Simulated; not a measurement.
# CdRb2Se2O6, PBE: a self-consistent calculation at fixed positions

Program: an electronic-structure code (development build), plane waves with its own PAW datasets. The cell is a slab in vacuum. It was generated, and needn't be a real material.

## Input

Lengths are in Å, energies in eV and positions fractional. Keys for the starting density, mixing and convergence are left out.

```yaml
crystal:
  lattice:
    - [7.64815, 0.0, 0.0]
    - [-2.313498, 5.183241, 0.0]
    - [0.0, 0.0, 16.590297]
  atoms:
    - { symbol: Cd, position: [0.902685, 0.211566, 0.153363] }
    - { symbol: Rb, position: [0.357984, 0.922262, 0.088247] }
    - { symbol: Rb, position: [0.449826, 0.470438, 0.208094] }
    - { symbol: Se, position: [0.857438, 0.688013, 0.040106] }
    - { symbol: Se, position: [0.968343, 0.736704, 0.256634] }
    - { symbol: O, position: [0.737868, 0.849392, 0.075769] }
    - { symbol: O, position: [0.713425, 0.37373, 0.071348] }
    - { symbol: O, position: [0.618694, 0.045685, 0.231802] }
    - { symbol: O, position: [0.097239, 0.587148, 0.228314] }
    - { symbol: O, position: [0.199843, 0.337396, 0.066989] }
    - { symbol: O, position: [0.085613, 0.046309, 0.222069] }
kpoints:
  mp_grid: { grid: [3, 4, 1], shift: [0.0, 0.0, 0.0] }
magnetization:
  spin_polarized: false
scf:
  occupations: { method: fermi_dirac }
  lower_state_search: "off"
hamiltonian:
  pseudopotentials: { kind: paw }
  xc: pbe
basis:
  ecutwfc: 420
```

## Result

- Free energy: -29123.4450 eV per cell, -2647.5859 eV per atom (its zero depends on the PAW datasets)
- Energy extrapolated to zero smearing: -29123.2265 eV per cell
- Valence electrons: 106
- k-points at the start of the run: 7
- Spin: not polarised

Electrons near each atom are the smooth valence density's integral over a sphere (radii in Å: Cd 1.40, Rb 1.40, Se 1.40, O 0.95). The spheres may overlap, only waves up to 11 Å⁻¹ are summed, and the values aren't ionic charges.

| Atom | Electrons |
|---|---|
| Cd 1 | 18.58 |
| Rb 2 | 7.46 |
| Rb 3 | 7.46 |
| Se 4 | 16.07 |
| Se 5 | 16.33 |
| O 6 | 5.73 |
| O 7 | 5.61 |
| O 8 | 5.35 |
| O 9 | 5.77 |
| O 10 | 5.33 |
| O 11 | 5.67 |

Long-wave Fourier components of the smooth valence density, as its integral over the cell times exp(-iG·r), in electrons:

| h k l | d, Å | Re | Im |
|---|---|---|---|
| 0 0 1 | 16.590 | 54.1 | -74.2 |
| 0 0 2 | 8.295 | -17.5 | -53.2 |
| 1 0 0 | 6.984 | 31.7 | 20.0 |
| 1 0 1 | 6.437 | 21.3 | -8.68 |
| 1 0 -1 | 6.437 | 2.37 | 39.9 |
| 0 0 3 | 5.530 | -13.7 | -3.17 |
| 1 0 2 | 5.343 | 0.42 | -3.50 |
| 1 0 -2 | 5.343 | -23.8 | 18.7 |
| 1 -1 0 | 5.330 | 2.13 | -6.36 |
| 0 1 0 | 5.183 | -0.40 | 6.54 |
| 1 -1 1 | 5.074 | 2.49 | 1.11 |
| 1 -1 -1 | 5.074 | 4.34 | -2.65 |
| 0 1 1 | 4.947 | -0.42 | -2.12 |
| 0 1 -1 | 4.947 | -3.26 | 2.60 |

This state isn't known to be the ground state.
